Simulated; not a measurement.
# Ba2CdZnS2O2, PBE: a self-consistent calculation at fixed positions

Program: an electronic-structure code (development build), plane waves with its own PAW datasets. The cell is a crystal's, with a point defect. It was generated, and needn't be a real material.

## Input

Lengths are in Å, energies in eV and positions fractional. Keys for the starting density, mixing and convergence are left out.

```yaml
crystal:
  lattice:
    - [4.020652, -0.03577, -0.021626]
    - [2.068353, -6.494821, -0.065598]
    - [0.033392, -0.052146, -6.305279]
  atoms:
    - { symbol: Ba, position: [0.388735, 0.229262, 0.775623] }
    - { symbol: Ba, position: [0.60195, 0.793654, 0.253559] }
    - { symbol: Cd, position: [0.119529, 0.801165, 0.762022] }
    - { symbol: Zn, position: [0.924446, 0.165806, 0.23582] }
    - { symbol: S, position: [0.686881, 0.607627, 0.761189] }
    - { symbol: S, position: [0.306417, 0.391398, 0.222926] }
    - { symbol: O, position: [0.023755, 0.007097, 0.006977] }
    - { symbol: O, position: [0.003677, 0.992624, 0.4972] }
kpoints:
  mp_grid: { grid: [5, 3, 3], shift: [0.5, 0.0, 0.0] }
magnetization:
  spin_polarized: false
scf:
  occupations: { method: fermi_dirac }
  lower_state_search: "off"
hamiltonian:
  pseudopotentials: { kind: paw }
  xc: pbe
total_charge: -1
basis:
  ecutwfc: 420
```

## Result

- Free energy: -26407.5305 eV per cell, -3300.9413 eV per atom (its zero depends on the PAW datasets)
- Energy extrapolated to zero smearing: -26407.4913 eV per cell
- Valence electrons: 77
- k-points at the start of the run: 23
- Spin: not polarised

Electrons near each atom are the smooth valence density's integral over a sphere (radii in Å: Ba 1.40, Cd 1.40, Zn 1.40, S 1.32, O 0.95). The spheres may overlap, only waves up to 11 Å⁻¹ are summed, and the values aren't ionic charges.

| Atom | Electrons |
|---|---|
| Ba 1 | 7.45 |
| Ba 2 | 7.45 |
| Cd 3 | 19.28 |
| Zn 4 | 11.98 |
| S 5 | 5.56 |
| S 6 | 5.39 |
| O 7 | 5.75 |
| O 8 | 5.66 |

Long-wave Fourier components of the smooth valence density, as its integral over the cell times exp(-iG·r), in electrons:

| h k l | d, Å | Re | Im |
|---|---|---|---|
| 0 1 0 | 6.476 | 17.7 | 7.48 |
| 0 0 1 | 6.304 | 4.58 | 6.77 |
| 0 1 1 | 4.555 | -18.0 | -2.53 |
| 0 1 -1 | 4.480 | 18.1 | -0.34 |
| 1 1 0 | 3.859 | 21.9 | 1.72 |
| 1 0 0 | 3.820 | 19.4 | -7.37 |
| 1 1 1 | 3.313 | -9.93 | 5.03 |
| 1 0 1 | 3.275 | 13.5 | 0.56 |
| 1 1 -1 | 3.269 | 11.6 | -5.30 |
| 1 0 -1 | 3.260 | -12.0 | -4.02 |
| 0 2 0 | 3.238 | -12.0 | 1.89 |
| 0 0 2 | 3.152 | -25.8 | 1.13 |
| 1 2 0 | 2.968 | 13.7 | 3.78 |
| 1 -1 0 | 2.916 | 11.1 | -4.12 |

This state isn't known to be the ground state.
